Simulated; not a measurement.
# BaZn2Li2Ge2, a composed functional: a self-consistent calculation at fixed positions

Program: an electronic-structure code (development build), plane waves with its own PAW datasets. The cell is a known structure type with other elements put in, then strained and with its atoms displaced. It was generated, and needn't be a real material.

## Input

Lengths are in Å, energies in eV and positions fractional. Keys for the starting density, mixing and convergence are left out.

```yaml
crystal:
  lattice:
    - [4.555087, -0.107968, 0.044022]
    - [-2.371046, 4.028155, -0.105031]
    - [0.145594, -2.830752, 8.587604]
  atoms:
    - { symbol: Ba, position: [0.979322, 0.992084, 0.996592] }
    - { symbol: Zn, position: [0.849719, 0.734052, 0.591643] }
    - { symbol: Zn, position: [0.132056, 0.278724, 0.406067] }
    - { symbol: Li, position: [0.433453, 0.877261, 0.273952] }
    - { symbol: Li, position: [0.525514, 0.131851, 0.708965] }
    - { symbol: Ge, position: [0.761251, 0.519735, 0.272727] }
    - { symbol: Ge, position: [0.201, 0.513874, 0.734207] }
kpoints:
  mp_grid: { grid: [5, 5, 2], shift: [0.0, 0.5, 0.5] }
magnetization:
  spin_polarized: false
scf:
  occupations: { method: fermi_dirac, width: 0.0468 }
  lower_state_search: "off"
hamiltonian:
  pseudopotentials: { kind: paw }
  xc: { exchange: r2scan, correlation: pbesol }
basis:
  ecutwfc: 500
```

## Result

- Free energy: -21665.8057 eV per cell, -3095.1151 eV per atom (its zero depends on the PAW datasets)
- Energy extrapolated to zero smearing: -21665.8023 eV per cell
- Valence electrons: 68
- k-points at the start of the run: 25
- Spin: not polarised

Electrons near each atom are the smooth valence density's integral over a sphere (radii in Å: Ba 1.40, Zn 1.40, Li 1.40, Ge 1.40). The spheres may overlap, only waves up to 11 Å⁻¹ are summed, and the values aren't ionic charges.

| Atom | Electrons |
|---|---|
| Ba 1 | 7.37 |
| Zn 2 | 11.02 |
| Zn 3 | 10.99 |
| Li 4 | 2.75 |
| Li 5 | 2.77 |
| Ge 6 | 12.91 |
| Ge 7 | 12.90 |

Long-wave Fourier components of the smooth valence density, as its integral over the cell times exp(-iG·r), in electrons:

| h k l | d, Å | Re | Im |
|---|---|---|---|
| 0 0 1 | 8.526 | -14.8 | 0.07 |
| 0 0 2 | 4.263 | -13.3 | 0.90 |
| 1 -1 0 | 3.958 | 10.7 | 0.25 |
| 0 1 -1 | 3.946 | 16.6 | -0.37 |
| 1 -1 1 | 3.885 | -16.4 | -3.55 |
| 1 0 0 | 3.824 | 17.1 | 1.32 |
| 0 1 0 | 3.746 | -16.7 | 2.56 |
| 1 0 -1 | 3.710 | -16.7 | -2.47 |
| 0 1 -2 | 3.436 | 5.93 | -0.11 |
| 1 -1 -1 | 3.354 | 5.74 | 3.63 |
| 1 0 1 | 3.304 | 6.27 | 1.35 |
| 1 -1 2 | 3.224 | 6.85 | 1.71 |
| 1 0 -2 | 3.094 | -0.57 | 0.19 |
| 0 1 1 | 3.074 | 0.91 | 0.21 |

This state isn't known to be the ground state.
